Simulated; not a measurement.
# Ge2Tl2Sr, r2SCAN: a self-consistent calculation at fixed positions

Program: an electronic-structure code (development build), plane waves with its own PAW datasets. The cell is a known structure type with other elements put in, at an estimated volume. It was generated, and needn't be a real material.

## Input

Lengths are in Å, energies in eV and positions fractional. Keys for the starting density, mixing and convergence are left out.

```yaml
crystal:
  lattice:
    - [0.0, 4.668121, 0.0]
    - [4.668121, 0.0, 0.0]
    - [2.334061, 2.334061, -5.690912]
  atoms:
    - { symbol: Ge, position: [0.386, 0.386, 0.228] }
    - { symbol: Ge, position: [0.614, 0.614, 0.772] }
    - { symbol: Tl, position: [0.75, 0.25, 0.5] }
    - { symbol: Tl, position: [0.25, 0.75, 0.5] }
    - { symbol: Sr, position: [0.0, 0.0, 0.0] }
kpoints:
  mp_grid: { grid: [4, 4, 3], shift: [0.5, 0.5, 0.5] }
magnetization:
  spin_polarized: false
scf:
  occupations: { method: fermi_dirac }
  lower_state_search: "off"
hamiltonian:
  pseudopotentials: { kind: paw }
  xc: r2scan
basis:
  ecutwfc: 500
```

## Result

- Free energy: -35078.4197 eV per cell, -7015.6839 eV per atom (its zero depends on the PAW datasets)
- Energy extrapolated to zero smearing: -35078.3831 eV per cell
- Valence electrons: 64
- k-points at the start of the run: 16
- Spin: not polarised

Electrons near each atom are the smooth valence density's integral over a sphere (radii in Å: Ge 1.40, Tl 1.40, Sr 1.40). The spheres may overlap, only waves up to 11 Å⁻¹ are summed, and the values aren't ionic charges.

| Atom | Electrons |
|---|---|
| Ge 1 | 12.99 |
| Ge 2 | 12.99 |
| Tl 3 | 11.45 |
| Tl 4 | 11.45 |
| Sr 5 | 7.94 |

Long-wave Fourier components of the smooth valence density, as its integral over the cell times exp(-iG·r), in electrons:

| h k l | d, Å | Re | Im |
|---|---|---|---|
| 0 0 1 | 5.691 | -10.3 | 0.00 |
| 0 1 0 | 4.319 | -10.9 | 0.00 |
| 0 1 1 | 4.319 | -10.9 | 0.00 |
| 1 0 0 | 4.319 | -10.9 | 0.00 |
| 1 0 1 | 4.319 | -10.9 | 0.00 |
| 1 1 1 | 3.301 | 10.1 | 0.00 |
| 1 -1 0 | 3.301 | 10.2 | 0.00 |
| 0 1 -1 | 2.944 | 15.0 | 0.00 |
| 1 0 -1 | 2.944 | 15.0 | 0.00 |
| 0 1 2 | 2.944 | 15.0 | 0.00 |
| 1 0 2 | 2.944 | 15.0 | 0.00 |
| 1 1 0 | 2.855 | 20.0 | 0.00 |
| 1 1 2 | 2.855 | 20.0 | 0.00 |
| 1 -1 1 | 2.855 | 20.0 | 0.00 |

This state isn't known to be the ground state.
